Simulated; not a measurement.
# Cu2Sc2O4, r2SCAN: a self-consistent calculation at fixed positions

Program: an electronic-structure code (development build), plane waves with its own PAW datasets. The cell matches entry 4000158 of the Crystallography Open Database, at 1.016 times its volume per atom.

## Input

Lengths are in Å, energies in eV and positions fractional. Keys for the starting density, mixing and convergence are left out.

```yaml
crystal:
  lattice:
    - [3.23384023, 0.0, 0.0]
    - [-1.61697039, 2.80067738, 0.0]
    - [0.0, 0.0, 11.47057067]
  atoms:
    - { symbol: Cu, position: [0.3333, 0.6667, 0.25] }
    - { symbol: Cu, position: [0.6666, 0.3333, 0.75] }
    - { symbol: Sc, position: [0.0, 0.0, 0.0] }
    - { symbol: Sc, position: [0.0, 0.0, 0.5] }
    - { symbol: O, position: [0.3333, 0.6667, 0.08943] }
    - { symbol: O, position: [0.6666, 0.3333, 0.58943] }
    - { symbol: O, position: [0.3333, 0.6667, 0.41057] }
    - { symbol: O, position: [0.6667, 0.3334, 0.91057] }
kpoints:
  mp_grid: { grid: [6, 6, 2], shift: [0.0, 0.0, 0.0] }
magnetization:
  spin_polarized: false
scf:
  occupations: { method: methfessel_paxton, width: 0.026 }
hamiltonian:
  pseudopotentials: { kind: paw }
  xc: r2scan
basis:
  ecutwfc: 500
```

## Result

- Free energy: -19828.3364 eV per cell, -2478.5421 eV per atom (its zero depends on the PAW datasets)
- Energy extrapolated to zero smearing: -19828.3364 eV per cell
- Valence electrons: 84
- k-points at the start of the run: 40
- Spin: not polarised

Electrons near each atom are the smooth valence density's integral over a sphere (radii in Å: Cu 1.40, Sc 1.40, O 0.95). The spheres may overlap, only waves up to 11 Å⁻¹ are summed, and the values aren't ionic charges.

| Atom | Electrons |
|---|---|
| Cu 1 | 18.95 |
| Cu 2 | 18.95 |
| Sc 3 | 9.87 |
| Sc 4 | 9.87 |
| O 5 | 5.80 |
| O 6 | 5.80 |
| O 7 | 5.80 |
| O 8 | 5.80 |

Long-wave Fourier components of the smooth valence density, as its integral over the cell times exp(-iG·r), in electrons:

| h k l | d, Å | Re | Im |
|---|---|---|---|
| 0 0 2 | 5.735 | -7.12 | 0.00 |
| 0 0 4 | 2.868 | 29.8 | 0.00 |
| 0 1 0 | 2.801 | -11.0 | 0.00 |
| 1 -1 0 | 2.801 | -11.0 | -0.01 |
| 1 0 0 | 2.801 | -11.0 | -0.01 |
| 0 1 1 | 2.721 | 31.8 | 0.00 |
| 0 1 -1 | 2.721 | -31.8 | 0.00 |
| 1 -1 1 | 2.721 | 31.8 | 0.01 |
| 1 -1 -1 | 2.721 | -31.8 | -0.01 |
| 1 0 1 | 2.721 | -31.8 | -0.01 |
| 1 0 -1 | 2.721 | 31.8 | 0.01 |
| 0 1 2 | 2.517 | 20.5 | 0.00 |
| 0 1 -2 | 2.517 | 20.5 | 0.00 |
| 1 -1 2 | 2.517 | 20.6 | 0.00 |

This state isn't known to be the ground state.
